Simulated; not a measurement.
# Pt4Mo2F8, r2SCAN: a self-consistent calculation at fixed positions

Program: an electronic-structure code (development build), plane waves with its own PAW datasets. The cell is a known structure type with other elements put in, at an estimated volume. It was generated, and needn't be a real material.

## Input

Lengths are in Å, energies in eV and positions fractional. Keys for the starting density, mixing and convergence are left out.

```yaml
crystal:
  lattice:
    - [5.020499, 3.049745, 0.0]
    - [5.020499, -3.049745, 0.0]
    - [0.140004, 0.0, -7.639]
  atoms:
    - { symbol: Pt, position: [0.0, 0.0, 0.0] }
    - { symbol: Pt, position: [0.0506, 0.9494, 0.5] }
    - { symbol: Pt, position: [0.34068, 0.32648, 0.82233] }
    - { symbol: Pt, position: [0.67352, 0.65932, 0.17767] }
    - { symbol: Mo, position: [0.688, 0.6366, 0.6919] }
    - { symbol: Mo, position: [0.3634, 0.312, 0.3081] }
    - { symbol: F, position: [0.6401, 0.7421, 0.4901] }
    - { symbol: F, position: [0.2579, 0.3599, 0.5099] }
    - { symbol: F, position: [0.7957, 0.3297, 0.7127] }
    - { symbol: F, position: [0.6703, 0.2043, 0.2873] }
    - { symbol: F, position: [0.8826, 0.7226, 0.7833] }
    - { symbol: F, position: [0.2774, 0.1174, 0.2167] }
    - { symbol: F, position: [0.3989, 0.7685, 0.7993] }
    - { symbol: F, position: [0.2315, 0.6011, 0.2007] }
kpoints:
  mp_grid: { grid: [4, 4, 3], shift: [0.0, 0.0, 0.0] }
magnetization:
  spin_polarized: false
scf:
  occupations: { method: gaussian, width: 0.0166 }
  lower_state_search: "off"
hamiltonian:
  pseudopotentials: { kind: paw }
  xc: r2scan
basis:
  ecutwfc: 500
```

## Result

- Free energy: -66532.3461 eV per cell, -4752.3104 eV per atom (its zero depends on the PAW datasets)
- Energy extrapolated to zero smearing: -66532.3450 eV per cell
- Valence electrons: 156
- k-points at the start of the run: 17
- Spin: not polarised

Electrons near each atom are the smooth valence density's integral over a sphere (radii in Å: Pt 1.40, Mo 1.40, F 0.96). The spheres may overlap, only waves up to 11 Å⁻¹ are summed, and the values aren't ionic charges.

| Atom | Electrons |
|---|---|
| Pt 1 | 16.55 |
| Pt 2 | 16.74 |
| Pt 3 | 16.70 |
| Pt 4 | 16.70 |
| Mo 5 | 16.31 |
| Mo 6 | 16.31 |
| F 7 | 6.95 |
| F 8 | 6.95 |
| F 9 | 6.95 |
| F 10 | 6.95 |
| F 11 | 6.95 |
| F 12 | 6.95 |
| F 13 | 6.84 |
| F 14 | 6.84 |

Long-wave Fourier components of the smooth valence density, as its integral over the cell times exp(-iG·r), in electrons:

| h k l | d, Å | Re | Im |
|---|---|---|---|
| 0 0 1 | 7.639 | -3.71 | 0.00 |
| 0 1 0 | 5.213 | -3.22 | 4.11 |
| 1 0 0 | 5.213 | -3.22 | -4.11 |
| 1 1 0 | 5.020 | 1.26 | 0.00 |
| 0 1 1 | 4.325 | -3.83 | -5.89 |
| 1 0 1 | 4.325 | -3.83 | 5.89 |
| 0 1 -1 | 4.287 | 7.68 | 6.68 |
| 1 0 -1 | 4.287 | 7.68 | -6.68 |
| 1 1 1 | 4.231 | 9.05 | 0.00 |
| 1 1 -1 | 4.160 | -1.54 | 0.00 |
| 0 0 2 | 3.820 | -22.7 | 0.00 |
| 0 1 2 | 3.095 | 50.6 | 11.7 |
| 1 0 2 | 3.095 | 50.6 | -11.7 |
| 0 1 -2 | 3.067 | 14.1 | 1.04 |

This state isn't known to be the ground state.
